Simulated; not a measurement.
# ZrIn2, r2SCAN: a self-consistent calculation at fixed positions

Program: an electronic-structure code (development build), plane waves with its own PAW datasets. The cell is a known structure type with other elements put in, at an estimated volume. It was generated, and needn't be a real material.

## Input

Lengths are in Å, energies in eV and positions fractional. Keys for the starting density, mixing and convergence are left out.

```yaml
crystal:
  lattice:
    - [0.0, 3.22575, 3.22575]
    - [3.22575, 0.0, 3.22575]
    - [3.22575, 3.22575, 0.0]
  atoms:
    - { symbol: Zr, position: [0.0, 0.0, 0.0] }
    - { symbol: In, position: [0.25, 0.25, 0.25] }
    - { symbol: In, position: [0.75, 0.75, 0.75] }
kpoints:
  mp_grid: { grid: [5, 5, 5], shift: [0.0, 0.0, 0.0] }
magnetization:
  spin_polarized: false
scf:
  occupations: { method: tetrahedron }
  lower_state_search: "off"
hamiltonian:
  pseudopotentials: { kind: paw }
  xc: r2scan
basis:
  ecutwfc: 500
```

## Result

- Free energy: -15417.7495 eV per cell, -5139.2498 eV per atom (its zero depends on the PAW datasets)
- Valence electrons: 38
- k-points at the start of the run: 10
- Spin: not polarised

Electrons near each atom are the smooth valence density's integral over a sphere (radii in Å: Zr 1.40, In 1.40). The spheres may overlap, only waves up to 11 Å⁻¹ are summed, and the values aren't ionic charges.

| Atom | Electrons |
|---|---|
| Zr 1 | 10.27 |
| In 2 | 11.75 |
| In 3 | 11.75 |

Long-wave Fourier components of the smooth valence density, as its integral over the cell times exp(-iG·r), in electrons:

| h k l | d, Å | Re | Im |
|---|---|---|---|
| 1 1 1 | 3.725 | 7.30 | 0.00 |
| 0 0 1 | 3.725 | 7.30 | 0.00 |
| 0 1 0 | 3.725 | 7.30 | 0.00 |
| 1 0 0 | 3.725 | 7.30 | 0.00 |
| 0 1 1 | 3.226 | -9.68 | 0.00 |
| 1 0 1 | 3.226 | -9.68 | 0.00 |
| 1 1 0 | 3.226 | -9.68 | 0.00 |
| 1 1 2 | 2.281 | 15.3 | 0.00 |
| 1 2 1 | 2.281 | 15.3 | 0.00 |
| 1 -1 0 | 2.281 | 15.3 | 0.00 |
| 2 1 1 | 2.281 | 15.3 | 0.00 |
| 0 1 -1 | 2.281 | 15.3 | 0.00 |
| 1 0 -1 | 2.281 | 15.3 | 0.00 |
| 0 1 2 | 1.945 | 2.96 | 0.00 |

This state isn't known to be the ground state.
